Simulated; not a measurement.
# Ca2Sn2Si2O10, a composed functional: a self-consistent calculation at fixed positions

Program: an electronic-structure code (development build), plane waves with its own PAW datasets. The cell is a slab in vacuum. It was generated, and needn't be a real material.

## Input

Lengths are in Å, energies in eV and positions fractional. Keys for the starting density, mixing and convergence are left out.

```yaml
crystal:
  lattice:
    - [5.545935, 0.0, 0.0]
    - [1.714594, 6.961953, 0.0]
    - [0.0, 0.0, 16.463125]
  atoms:
    - { symbol: Ca, position: [0.879768, 0.968493, 0.266876] }
    - { symbol: Ca, position: [0.783384, 0.284017, 0.054353] }
    - { symbol: Sn, position: [0.331178, 0.626414, 0.15145] }
    - { symbol: Sn, position: [0.341115, 0.112444, 0.165534] }
    - { symbol: Si, position: [0.900774, 0.463591, 0.244496] }
    - { symbol: Si, position: [0.781052, 0.788004, 0.065126] }
    - { symbol: O, position: [0.461528, 0.341704, 0.120547] }
    - { symbol: O, position: [0.221362, 0.84764, 0.181089] }
    - { symbol: O, position: [0.181472, 0.096914, 0.029691] }
    - { symbol: O, position: [0.636712, 0.619051, 0.232682] }
    - { symbol: O, position: [0.462569, 0.143492, 0.269043] }
    - { symbol: O, position: [0.031675, 0.636882, 0.076966] }
    - { symbol: O, position: [0.555539, 0.683881, 0.054304] }
    - { symbol: O, position: [0.682508, 0.970744, 0.117391] }
    - { symbol: O, position: [0.104597, 0.579333, 0.254113] }
    - { symbol: O, position: [0.96051, 0.265053, 0.18515] }
kpoints:
  mp_grid: { grid: [4, 3, 1], shift: [0.0, 0.0, 0.0] }
magnetization:
  spin_polarized: false
scf:
  occupations: { method: fermi_dirac }
  lower_state_search: "off"
hamiltonian:
  pseudopotentials: { kind: paw }
  xc: { exchange: { rpbe: 0.53, pbe: 0.47 }, correlation: lyp }
basis:
  ecutwfc: 420
```

## Result

- Free energy: -22660.5726 eV per cell, -1416.2858 eV per atom (its zero depends on the PAW datasets)
- Energy extrapolated to zero smearing: -22660.5236 eV per cell
- Valence electrons: 116
- k-points at the start of the run: 7
- Spin: not polarised

Electrons near each atom are the smooth valence density's integral over a sphere (radii in Å: Ca 1.40, Sn 1.40, Si 1.40, O 0.95). The spheres may overlap, only waves up to 11 Å⁻¹ are summed, and the values aren't ionic charges.

| Atom | Electrons |
|---|---|
| Ca 1 | 8.35 |
| Ca 2 | 8.62 |
| Sn 3 | 13.48 |
| Sn 4 | 12.70 |
| Si 5 | 6.08 |
| Si 6 | 6.75 |
| O 7 | 5.77 |
| O 8 | 6.03 |
| O 9 | 5.43 |
| O 10 | 5.78 |
| O 11 | 5.68 |
| O 12 | 5.87 |
| O 13 | 5.82 |
| O 14 | 5.90 |
| O 15 | 5.84 |
| O 16 | 5.78 |

Long-wave Fourier components of the smooth valence density, as its integral over the cell times exp(-iG·r), in electrons:

| h k l | d, Å | Re | Im |
|---|---|---|---|
| 0 0 1 | 16.463 | 56.8 | -83.7 |
| 0 0 2 | 8.232 | -23.9 | -60.0 |
| 0 1 0 | 6.962 | 3.37 | -0.14 |
| 0 1 1 | 6.412 | 0.57 | -3.82 |
| 0 1 -1 | 6.412 | -1.86 | 1.91 |
| 0 0 3 | 5.488 | -23.6 | -5.03 |
| 1 0 0 | 5.385 | -5.67 | -8.20 |
| 0 1 2 | 5.316 | -2.33 | -0.45 |
| 0 1 -2 | 5.316 | -3.72 | -4.42 |
| 1 0 1 | 5.118 | -13.7 | 0.21 |
| 1 0 -1 | 5.118 | 3.13 | -8.83 |
| 1 1 0 | 4.859 | 2.21 | 0.73 |
| 1 1 1 | 4.660 | 9.40 | -6.61 |
| 1 1 -1 | 4.660 | -1.34 | -5.94 |

This state isn't known to be the ground state.
